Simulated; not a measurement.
# Ho2In2Ge2, r2SCAN: a self-consistent calculation at fixed positions

Program: an electronic-structure code (development build), plane waves with its own PAW datasets. The cell is a known structure type with other elements put in, at an estimated volume. It was generated, and needn't be a real material.

## Input

Lengths are in Å, energies in eV and positions fractional. Keys for the starting density, mixing and convergence are left out.

```yaml
crystal:
  lattice:
    - [4.539471, 0.0, 0.0]
    - [-2.269735, 3.931299, 0.0]
    - [0.0, 0.0, 7.460162]
  atoms:
    - { symbol: Ho, position: [0.0, 0.0, 0.9628] }
    - { symbol: Ho, position: [0.0, 0.0, 0.4628] }
    - { symbol: In, position: [0.3333, 0.6667, 0.25] }
    - { symbol: In, position: [0.6666, 0.3333, 0.75] }
    - { symbol: Ge, position: [0.3333, 0.6667, 0.6705] }
    - { symbol: Ge, position: [0.6666, 0.3333, 0.1705] }
kpoints:
  mp_grid: { grid: [5, 5, 3], shift: [0.0, 0.0, 0.0] }
magnetization:
  spin_polarized: false
scf:
  occupations: { method: fermi_dirac }
  lower_state_search: standard
hamiltonian:
  pseudopotentials: { kind: paw }
  xc: r2scan
basis:
  ecutwfc: 500
```

## Result

- Free energy: -42487.9264 eV per cell, -7081.3211 eV per atom (its zero depends on the PAW datasets)
- Energy extrapolated to zero smearing: -42487.5281 eV per cell
- Valence electrons: 96
- k-points at the start of the run: 24
- Spin: not polarised

Electrons near each atom are the smooth valence density's integral over a sphere (radii in Å: Ho 1.40, In 1.40, Ge 1.40). The spheres may overlap, only waves up to 11 Å⁻¹ are summed, and the values aren't ionic charges.

| Atom | Electrons |
|---|---|
| Ho 1 | 18.99 |
| Ho 2 | 18.99 |
| In 3 | 11.69 |
| In 4 | 11.69 |
| Ge 5 | 13.01 |
| Ge 6 | 13.01 |

Long-wave Fourier components of the smooth valence density, as its integral over the cell times exp(-iG·r), in electrons:

| h k l | d, Å | Re | Im |
|---|---|---|---|
| 0 1 0 | 3.931 | 11.3 | 0.00 |
| 1 0 0 | 3.931 | 11.3 | -0.01 |
| 1 -1 0 | 3.931 | 11.3 | -0.01 |
| 0 0 2 | 3.730 | -1.98 | -4.28 |
| 0 1 1 | 3.478 | -1.22 | -8.71 |
| 0 1 -1 | 3.478 | 1.22 | -8.71 |
| 1 0 1 | 3.478 | 1.22 | 8.71 |
| 1 0 -1 | 3.478 | -1.22 | 8.71 |
| 1 -1 1 | 3.478 | -1.22 | -8.71 |
| 1 -1 -1 | 3.478 | 1.22 | -8.71 |
| 0 1 2 | 2.706 | 34.2 | 18.9 |
| 0 1 -2 | 2.706 | 34.2 | -18.9 |
| 1 0 2 | 2.706 | 34.2 | 18.9 |
| 1 0 -2 | 2.706 | 34.2 | -18.9 |

This state isn't known to be the ground state.
